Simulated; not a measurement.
# P8Cd3, a composed functional: a self-consistent calculation at fixed positions

Program: an electronic-structure code (development build), plane waves with its own PAW datasets. The cell is a crystal's, with a point defect. It was generated, and needn't be a real material.

## Input

Lengths are in Å, energies in eV and positions fractional. Keys for the starting density, mixing and convergence are left out.

```yaml
crystal:
  lattice:
    - [9.97014, -0.072525, 0.086692]
    - [-0.039618, 5.361709, -0.027324]
    - [0.045281, -0.026127, 5.060905]
  atoms:
    - { symbol: P, position: [0.991457, 0.274676, 0.927168] }
    - { symbol: P, position: [0.009732, 0.728649, 0.419903] }
    - { symbol: P, position: [0.50903, 0.768771, 0.430781] }
    - { symbol: P, position: [0.49343, 0.230474, 0.926895] }
    - { symbol: P, position: [0.1202, 0.449898, 0.573234] }
    - { symbol: P, position: [0.883243, 0.560531, 0.083109] }
    - { symbol: P, position: [0.376137, 0.941843, 0.077747] }
    - { symbol: P, position: [0.617848, 0.047843, 0.5859] }
    - { symbol: Cd, position: [0.149598, 0.099611, 0.258425] }
    - { symbol: Cd, position: [0.341927, 0.591502, 0.75278] }
    - { symbol: Cd, position: [0.657063, 0.389209, 0.262148] }
kpoints:
  mp_grid: { grid: [2, 4, 4], shift: [0.5, 0.0, 0.5] }
magnetization:
  spin_polarized: false
scf:
  occupations: { method: fermi_dirac }
  lower_state_search: "off"
hamiltonian:
  pseudopotentials: { kind: paw }
  xc: { exchange: r2scan, correlation: pbesol }
basis:
  ecutwfc: 500
```

## Result

- Free energy: -30922.9255 eV per cell, -2811.1750 eV per atom (its zero depends on the PAW datasets)
- Energy extrapolated to zero smearing: -30922.8226 eV per cell
- Valence electrons: 100
- k-points at the start of the run: 16
- Spin: not polarised

Electrons near each atom are the smooth valence density's integral over a sphere (radii in Å: P 1.39, Cd 1.40). The spheres may overlap, only waves up to 11 Å⁻¹ are summed, and the values aren't ionic charges.

| Atom | Electrons |
|---|---|
| P 1 | 4.70 |
| P 2 | 4.72 |
| P 3 | 4.85 |
| P 4 | 4.82 |
| P 5 | 4.88 |
| P 6 | 4.73 |
| P 7 | 4.77 |
| P 8 | 4.81 |
| Cd 9 | 18.88 |
| Cd 10 | 18.88 |
| Cd 11 | 18.83 |

Long-wave Fourier components of the smooth valence density, as its integral over the cell times exp(-iG·r), in electrons:

| h k l | d, Å | Re | Im |
|---|---|---|---|
| 1 0 0 | 9.968 | -9.59 | -15.6 |
| 0 1 0 | 5.361 | -13.8 | -11.3 |
| 0 0 1 | 5.060 | -1.90 | -17.0 |
| 2 0 0 | 4.984 | -4.07 | -16.3 |
| 1 -1 0 | 4.750 | 3.30 | -4.97 |
| 1 1 0 | 4.693 | 20.6 | -14.5 |
| 1 0 1 | 4.544 | 14.1 | -10.7 |
| 1 0 -1 | 4.481 | -13.8 | 9.49 |
| 0 1 -1 | 3.699 | 20.9 | 8.50 |
| 2 -1 0 | 3.677 | 32.8 | -15.6 |
| 0 1 1 | 3.662 | -20.7 | -17.5 |
| 2 1 0 | 3.624 | -21.3 | -9.34 |
| 2 0 1 | 3.582 | -37.0 | 15.7 |
| 2 0 -1 | 3.520 | 37.9 | 6.88 |

This state isn't known to be the ground state.
